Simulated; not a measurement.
# La4Pb2Zn10, r2SCAN: a self-consistent calculation at fixed positions

Program: an electronic-structure code (development build), plane waves with its own PAW datasets. The cell is a known structure type with other elements put in, at an estimated volume. It was generated, and needn't be a real material.

## Input

Lengths are in Å, energies in eV and positions fractional. Keys for the starting density, mixing and convergence are left out.

```yaml
crystal:
  lattice:
    - [4.512693, 0.0, 0.0]
    - [2.256346, -8.410322, 0.0]
    - [0.0, 0.0, -9.227675]
  atoms:
    - { symbol: La, position: [0.79623, 0.40754, 0.75] }
    - { symbol: La, position: [0.20377, 0.59246, 0.25] }
    - { symbol: La, position: [0.0, 0.0, 0.0] }
    - { symbol: La, position: [0.0, 0.0, 0.5] }
    - { symbol: Pb, position: [0.44645, 0.1071, 0.75] }
    - { symbol: Pb, position: [0.55355, 0.8929, 0.25] }
    - { symbol: Zn, position: [0.18524, 0.62952, 0.89111] }
    - { symbol: Zn, position: [0.81476, 0.37048, 0.39111] }
    - { symbol: Zn, position: [0.81476, 0.37048, 0.10889] }
    - { symbol: Zn, position: [0.18524, 0.62952, 0.60889] }
    - { symbol: Zn, position: [0.34238, 0.31524, 0.98427] }
    - { symbol: Zn, position: [0.65762, 0.68476, 0.48427] }
    - { symbol: Zn, position: [0.65762, 0.68476, 0.01573] }
    - { symbol: Zn, position: [0.34238, 0.31524, 0.51573] }
    - { symbol: Zn, position: [0.60771, 0.78458, 0.75] }
    - { symbol: Zn, position: [0.39229, 0.21542, 0.25] }
kpoints:
  mp_grid: { grid: [4, 2, 2], shift: [0.0, 0.0, 0.5] }
magnetization:
  spin_polarized: false
scf:
  occupations: { method: fermi_dirac, width: 0.0132 }
  lower_state_search: "off"
hamiltonian:
  pseudopotentials: { kind: paw }
  xc: r2scan
basis:
  ecutwfc: 500
```

## Result

- Free energy: -82164.7639 eV per cell, -5135.2977 eV per atom (its zero depends on the PAW datasets)
- Energy extrapolated to zero smearing: -82164.7624 eV per cell
- Valence electrons: 192
- k-points at the start of the run: 6
- Spin: not polarised

Electrons near each atom are the smooth valence density's integral over a sphere (radii in Å: La 1.40, Pb 1.40, Zn 1.40). The spheres may overlap, only waves up to 11 Å⁻¹ are summed, and the values aren't ionic charges.

| Atom | Electrons |
|---|---|
| La 1 | 8.21 |
| La 2 | 8.21 |
| La 3 | 8.11 |
| La 4 | 8.11 |
| Pb 5 | 12.29 |
| Pb 6 | 12.29 |
| Zn 7 | 11.34 |
| Zn 8 | 11.34 |
| Zn 9 | 11.34 |
| Zn 10 | 11.34 |
| Zn 11 | 11.37 |
| Zn 12 | 11.37 |
| Zn 13 | 11.37 |
| Zn 14 | 11.37 |
| Zn 15 | 11.23 |
| Zn 16 | 11.23 |

Long-wave Fourier components of the smooth valence density, as its integral over the cell times exp(-iG·r), in electrons:

| h k l | d, Å | Re | Im |
|---|---|---|---|
| 0 1 0 | 8.410 | -21.5 | 0.00 |
| 0 1 1 | 6.216 | -13.3 | 0.00 |
| 0 1 -1 | 6.216 | 13.3 | 0.00 |
| 0 0 2 | 4.614 | 6.60 | 0.00 |
| 1 0 0 | 4.359 | -24.3 | 0.00 |
| 1 1 0 | 4.359 | -24.3 | 0.00 |
| 0 2 0 | 4.205 | -25.2 | 0.00 |
| 0 1 2 | 4.045 | -18.1 | 0.00 |
| 0 1 -2 | 4.045 | -18.1 | 0.00 |
| 1 0 1 | 3.941 | 8.69 | 0.00 |
| 1 0 -1 | 3.941 | -8.69 | 0.00 |
| 1 1 1 | 3.941 | -8.70 | 0.00 |
| 1 1 -1 | 3.941 | 8.70 | 0.00 |
| 0 2 1 | 3.827 | 21.4 | 0.00 |

This state isn't known to be the ground state.
